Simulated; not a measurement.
# I2NC4H3, PBE: a self-consistent calculation at fixed positions

Program: an electronic-structure code (development build), plane waves with its own PAW datasets. The cell is a crystal's, with a point defect. It was generated, and needn't be a real material.

## Input

Lengths are in Å, energies in eV and positions fractional. Keys for the starting density, mixing and convergence are left out.

```yaml
crystal:
  lattice:
    - [-3.387283, -0.031646, 3.174818]
    - [3.429674, 0.045208, 3.221369]
    - [0.11727, 8.539882, 3.216712]
  atoms:
    - { symbol: I, position: [0.026578, 0.027152, 0.656452] }
    - { symbol: I, position: [0.68702, 0.682401, 0.34224] }
    - { symbol: "N", position: [0.780169, 0.784533, 0.000615] }
    - { symbol: C, position: [0.740516, 0.73532, 0.86943] }
    - { symbol: C, position: [0.610991, 0.609669, 0.128015] }
    - { symbol: C, position: [0.522812, 0.519909, 0.859293] }
    - { symbol: H, position: [0.491647, 0.487706, 0.749742] }
    - { symbol: H, position: [0.238188, 0.242932, 0.252289] }
    - { symbol: C, position: [0.341396, 0.341398, 0.998217] }
    - { symbol: H, position: [0.168007, 0.169092, 7.9e-05] }
kpoints:
  mp_grid: { grid: [4, 4, 2], shift: [0.5, 0.0, 0.5] }
magnetization:
  spin_polarized: true
scf:
  occupations: { method: fermi_dirac }
hamiltonian:
  pseudopotentials: { kind: paw }
  xc: pbe
total_charge: -1
basis:
  ecutwfc: 420
```

## Result

- Free energy: -16448.8732 eV per cell, -1644.8873 eV per atom (its zero depends on the PAW datasets)
- Energy extrapolated to zero smearing: -16448.8041 eV per cell
- Valence electrons: 59
- k-points at the start of the run: 16
- Spin: collinear
- Total spin moment of the cell: about 1.7 μB

Electrons near each atom are the smooth valence density's integral over a sphere (radii in Å: I 1.40, N 1.02, C 1.06, H 0.66). The spheres may overlap, only waves up to 11 Å⁻¹ are summed, and the values aren't ionic charges. The spin moments are the program's own, from other spheres that don't overlap.

| Atom | Electrons | Spin moment, μB |
|---|---|---|
| I 1 | 15.17 | 0.01 |
| I 2 | 15.14 | 0.06 |
| N 3 | 5.59 | 0.01 |
| C 4 | 4.64 | 0.05 |
| C 5 | 4.18 | 0.13 |
| C 6 | 4.70 | -0.01 |
| H 7 | 0.86 | 0.00 |
| H 8 | 0.48 | 0.52 |
| C 9 | 4.10 | 0.05 |
| H 10 | 0.84 | 0.00 |

Long-wave Fourier components of the smooth valence density, as its integral over the cell times exp(-iG·r), in electrons:

| h k l | d, Å | Re | Im |
|---|---|---|---|
| 0 0 1 | 8.531 | -0.43 | 2.79 |
| 0 1 1 | 4.548 | 1.54 | 12.7 |
| 0 1 0 | 4.506 | 0.63 | 14.9 |
| 1 0 0 | 4.485 | 1.02 | 15.2 |
| 1 0 1 | 4.457 | 1.36 | 12.3 |
| 0 0 2 | 4.266 | -4.67 | 2.97 |
| 0 1 2 | 3.654 | -14.4 | -18.3 |
| 1 0 -1 | 3.614 | -16.5 | -12.6 |
| 0 1 -1 | 3.588 | -16.2 | -12.7 |
| 1 0 2 | 3.571 | -14.5 | -17.7 |
| 1 -1 0 | 3.408 | 38.1 | -0.33 |
| 1 1 1 | 3.198 | -10.6 | 22.6 |
| 1 -1 -1 | 3.189 | -0.06 | -1.75 |
| 1 -1 1 | 3.140 | -0.42 | 2.02 |

This state isn't known to be the ground state.
